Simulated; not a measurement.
# Ba2Ga2H2Sn2, r2SCAN: a self-consistent calculation at fixed positions

Program: an electronic-structure code (development build), plane waves with its own PAW datasets. The cell is strained, with displaced atoms. It was generated, and needn't be a real material.

## Input

Lengths are in Å, energies in eV and positions fractional. Keys for the starting density, mixing and convergence are left out.

```yaml
crystal:
  lattice:
    - [4.589286, -0.029244, -5.260612]
    - [-2.307826, 3.886359, 0.010449]
    - [4.574888, -0.009514, 5.248223]
  atoms:
    - { symbol: Ba, position: [0.011346, 0.050327, 0.998124] }
    - { symbol: Ba, position: [0.468857, 0.974044, 0.490526] }
    - { symbol: Ga, position: [0.065988, 0.392657, 0.609862] }
    - { symbol: Ga, position: [0.562546, 0.40163, 0.102111] }
    - { symbol: H, position: [0.411621, 0.312688, 0.252732] }
    - { symbol: H, position: [0.901598, 0.31576, 0.797073] }
    - { symbol: Sn, position: [0.440355, 0.667413, 0.886449] }
    - { symbol: Sn, position: [0.949006, 0.696603, 0.380831] }
kpoints:
  mp_grid: { grid: [3, 5, 3], shift: [0.0, 0.0, 0.5] }
magnetization:
  spin_polarized: false
scf:
  occupations: { method: fermi_dirac }
  lower_state_search: "off"
hamiltonian:
  pseudopotentials: { kind: paw }
  xc: r2scan
basis:
  ecutwfc: 500
```

## Result

- Free energy: -31622.6396 eV per cell, -3952.8299 eV per atom (its zero depends on the PAW datasets)
- Energy extrapolated to zero smearing: -31622.6337 eV per cell
- Valence electrons: 76
- k-points at the start of the run: 23
- Spin: not polarised

Electrons near each atom are the smooth valence density's integral over a sphere (radii in Å: Ba 1.40, Ga 1.40, H 0.66, Sn 1.40). The spheres may overlap, only waves up to 11 Å⁻¹ are summed, and the values aren't ionic charges.

| Atom | Electrons |
|---|---|
| Ba 1 | 7.36 |
| Ba 2 | 7.37 |
| Ga 3 | 12.05 |
| Ga 4 | 12.22 |
| H 5 | 0.70 |
| H 6 | 0.65 |
| Sn 7 | 12.46 |
| Sn 8 | 12.41 |

Long-wave Fourier components of the smooth valence density, as the integral over the cell of the density times exp(-iG·r), in electrons:

| h k l | d, Å | Re | Im |
|---|---|---|---|
| 1 0 0 | 6.295 | 0.24 | -2.79 |
| 0 0 1 | 6.293 | 0.95 | -0.24 |
| 1 0 -1 | 5.254 | -28.6 | 1.81 |
| 1 -1 0 | 4.158 | 1.83 | 1.38 |
| 0 1 -1 | 4.144 | -3.55 | -1.56 |
| 1 -1 1 | 3.959 | -6.39 | -3.92 |
| 1 0 1 | 3.930 | -10.2 | 2.87 |
| 0 1 0 | 3.877 | -15.6 | 3.43 |
| 2 0 -1 | 3.200 | 0.31 | -0.33 |
| 1 0 -2 | 3.199 | -1.15 | -1.02 |
| 2 -1 0 | 3.169 | 8.07 | 3.49 |
| 0 1 -2 | 3.156 | 29.4 | -8.16 |
| 2 0 0 | 3.148 | 33.7 | -0.39 |
| 0 0 2 | 3.146 | 12.1 | -0.17 |

This state isn't known to be the ground state.
